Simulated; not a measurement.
# Y2Se6Ag2Ba, r2SCAN: a self-consistent calculation at fixed positions

Program: an electronic-structure code (development build), plane waves with its own PAW datasets. The cell is a crystal's, with a point defect. It was generated, and needn't be a real material.

## Input

Lengths are in Å, energies in eV and positions fractional. Keys for the starting density, mixing and convergence are left out.

```yaml
crystal:
  lattice:
    - [4.492281, -0.022414, 0.09253]
    - [2.283233, -7.093536, -0.018299]
    - [-0.232166, -0.09789, -10.89722]
  atoms:
    - { symbol: "Y", position: [0.995957, 0.991993, 0.990162] }
    - { symbol: "Y", position: [0.003959, 0.006115, 0.492439] }
    - { symbol: Se, position: [0.621321, 0.742012, 0.949092] }
    - { symbol: Se, position: [0.367176, 0.266387, 0.446764] }
    - { symbol: Se, position: [0.376628, 0.277801, 0.054429] }
    - { symbol: Se, position: [0.610575, 0.727472, 0.54247] }
    - { symbol: Ag, position: [0.526211, 0.931988, 0.749621] }
    - { symbol: Ag, position: [0.466333, 0.059089, 0.243222] }
    - { symbol: Se, position: [0.071913, 0.845763, 0.24928] }
    - { symbol: Se, position: [0.91859, 0.162515, 0.745868] }
    - { symbol: Ba, position: [0.738176, 0.497055, 0.244048] }
kpoints:
  mp_grid: { grid: [4, 3, 2], shift: [0.0, 0.0, 0.0] }
magnetization:
  spin_polarized: false
scf:
  occupations: { method: fermi_dirac }
  lower_state_search: "off"
hamiltonian:
  pseudopotentials: { kind: paw }
  xc: r2scan
total_charge: -1
basis:
  ecutwfc: 500
```

## Result

- Free energy: -61768.6420 eV per cell, -5615.3311 eV per atom (its zero depends on the PAW datasets)
- Energy extrapolated to zero smearing: -61768.5457 eV per cell
- Valence electrons: 167
- k-points at the start of the run: 14
- Spin: not polarised

Electrons near each atom are the smooth valence density's integral over a sphere (radii in Å: Y 1.40, Se 1.40, Ag 1.40, Ba 1.40). The spheres may overlap, only waves up to 11 Å⁻¹ are summed, and the values aren't ionic charges.

| Atom | Electrons |
|---|---|
| Y 1 | 8.70 |
| Y 2 | 8.70 |
| Se 3 | 15.09 |
| Se 4 | 15.06 |
| Se 5 | 15.06 |
| Se 6 | 14.98 |
| Ag 7 | 18.05 |
| Ag 8 | 18.14 |
| Se 9 | 15.16 |
| Se 10 | 14.98 |
| Ba 11 | 7.33 |

Long-wave Fourier components of the smooth valence density, as its integral over the cell times exp(-iG·r), in electrons:

| h k l | d, Å | Re | Im |
|---|---|---|---|
| 0 0 1 | 10.889 | 0.45 | -10.0 |
| 0 1 0 | 7.081 | 51.8 | 0.62 |
| 0 1 1 | 5.987 | -6.42 | 7.64 |
| 0 1 -1 | 5.887 | 7.42 | -5.80 |
| 0 0 2 | 5.444 | -6.04 | 0.02 |
| 0 1 2 | 4.355 | -30.0 | 2.71 |
| 1 1 0 | 4.293 | -24.2 | -7.28 |
| 0 1 -2 | 4.278 | -25.4 | -0.19 |
| 1 0 0 | 4.266 | -30.9 | 3.91 |
| 1 1 -1 | 4.042 | -27.3 | 2.49 |
| 1 0 -1 | 4.035 | 22.8 | 0.84 |
| 1 1 1 | 3.947 | 25.1 | 4.14 |
| 1 0 1 | 3.912 | -23.9 | 1.65 |
| 0 0 3 | 3.630 | -3.23 | 2.70 |

This state isn't known to be the ground state.
